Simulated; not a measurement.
# Si3Mg8O16, revPBE: a self-consistent calculation at fixed positions

Program: an electronic-structure code (development build), plane waves with its own PAW datasets. The cell is a crystal's, with a point defect. It was generated, and needn't be a real material.

## Input

Lengths are in Å, energies in eV and positions fractional. Keys for the starting density, mixing and convergence are left out.

```yaml
crystal:
  lattice:
    - [-8.425902, 4.040017, 4.07432]
    - [4.11395, -0.148634, 4.024953]
    - [4.136752, 4.059055, -0.171436]
  atoms:
    - { symbol: Si, position: [0.060196, 0.17967, 0.189383] }
    - { symbol: Si, position: [0.560864, 0.697753, 0.679053] }
    - { symbol: Si, position: [0.921213, 0.806372, 0.790359] }
    - { symbol: Mg, position: [0.252319, 0.75317, 0.750875] }
    - { symbol: Mg, position: [0.745565, 0.252236, 0.268288] }
    - { symbol: Mg, position: [0.003634, 0.471285, 0.512736] }
    - { symbol: Mg, position: [0.500942, 0.990161, 0.000971] }
    - { symbol: Mg, position: [0.242256, 0.765854, 0.239753] }
    - { symbol: Mg, position: [0.761138, 0.252866, 0.749702] }
    - { symbol: Mg, position: [0.24203, 0.239192, 0.755778] }
    - { symbol: Mg, position: [0.750332, 0.741373, 0.268473] }
    - { symbol: O, position: [0.109097, 0.355357, 0.381082] }
    - { symbol: O, position: [0.611927, 0.849929, 0.850116] }
    - { symbol: O, position: [0.112151, 0.87758, 0.866428] }
    - { symbol: O, position: [0.608804, 0.357334, 0.377116] }
    - { symbol: O, position: [0.119891, 0.354079, 0.904683] }
    - { symbol: O, position: [0.615586, 0.846863, 0.394743] }
    - { symbol: O, position: [0.381648, 0.626654, 0.145216] }
    - { symbol: O, position: [0.882359, 0.097326, 0.653804] }
    - { symbol: O, position: [0.39415, 0.622198, 0.650473] }
    - { symbol: O, position: [0.889842, 0.15108, 0.117173] }
    - { symbol: O, position: [0.380972, 0.133234, 0.137644] }
    - { symbol: O, position: [0.865507, 0.624788, 0.654078] }
    - { symbol: O, position: [0.112284, 0.911492, 0.339536] }
    - { symbol: O, position: [0.612215, 0.401985, 0.861493] }
    - { symbol: O, position: [0.388183, 0.154214, 0.610983] }
    - { symbol: O, position: [0.881576, 0.665868, 0.101896] }
kpoints:
  mp_grid: { grid: [2, 4, 4], shift: [0.0, 0.0, 0.5] }
magnetization:
  spin_polarized: false
scf:
  occupations: { method: fermi_dirac }
  lower_state_search: "off"
hamiltonian:
  pseudopotentials: { kind: paw }
  xc: revpbe
basis:
  ecutwfc: 420
```

## Result

- Free energy: -26435.6699 eV per cell, -979.0989 eV per atom (its zero depends on the PAW datasets)
- Energy extrapolated to zero smearing: -26435.3943 eV per cell
- Valence electrons: 188
- k-points at the start of the run: 16
- Spin: not polarised

Electrons near each atom are the smooth valence density's integral over a sphere (radii in Å: Si 1.40, Mg 1.40, O 0.95). The spheres may overlap, only waves up to 11 Å⁻¹ are summed, and the values aren't ionic charges.

| Atom | Electrons |
|---|---|
| Si 1 | 7.18 |
| Si 2 | 7.83 |
| Si 3 | 7.24 |
| Mg 4 | 9.34 |
| Mg 5 | 9.40 |
| Mg 6 | 9.66 |
| Mg 7 | 9.68 |
| Mg 8 | 9.49 |
| Mg 9 | 9.67 |
| Mg 10 | 9.62 |
| Mg 11 | 9.45 |
| O 12 | 5.88 |
| O 13 | 5.97 |
| O 14 | 5.81 |
| O 15 | 5.48 |
| O 16 | 5.86 |
| O 17 | 5.86 |
| O 18 | 5.47 |
| O 19 | 5.93 |
| O 20 | 5.85 |
| O 21 | 5.89 |
| O 22 | 5.44 |
| O 23 | 6.04 |
| O 24 | 5.92 |
| O 25 | 5.77 |
| O 26 | 5.42 |
| O 27 | 5.80 |

Long-wave Fourier components of the smooth valence density, as its integral over the cell times exp(-iG·r), in electrons:

| h k l | d, Å | Re | Im |
|---|---|---|---|
| 1 0 0 | 9.444 | 3.35 | 1.95 |
| 0 0 1 | 5.004 | 1.04 | 4.66 |
| 0 1 0 | 4.974 | 2.38 | 0.85 |
| 1 -1 -1 | 4.921 | 1.34 | -4.57 |
| 1 0 -1 | 4.856 | -19.9 | -2.37 |
| 1 -1 0 | 4.821 | -19.2 | 2.53 |
| 2 0 0 | 4.722 | -17.6 | -2.31 |
| 0 1 1 | 4.591 | 23.7 | 0.13 |
| 2 -1 -1 | 4.168 | -0.09 | 1.31 |
| 1 0 1 | 4.086 | 0.14 | -4.81 |
| 1 1 0 | 4.074 | 0.42 | -8.94 |
| 2 0 -1 | 3.855 | 4.89 | 1.69 |
| 2 -1 0 | 3.833 | 1.90 | 1.32 |
| 1 1 1 | 3.627 | 0.91 | -0.43 |

This state isn't known to be the ground state.
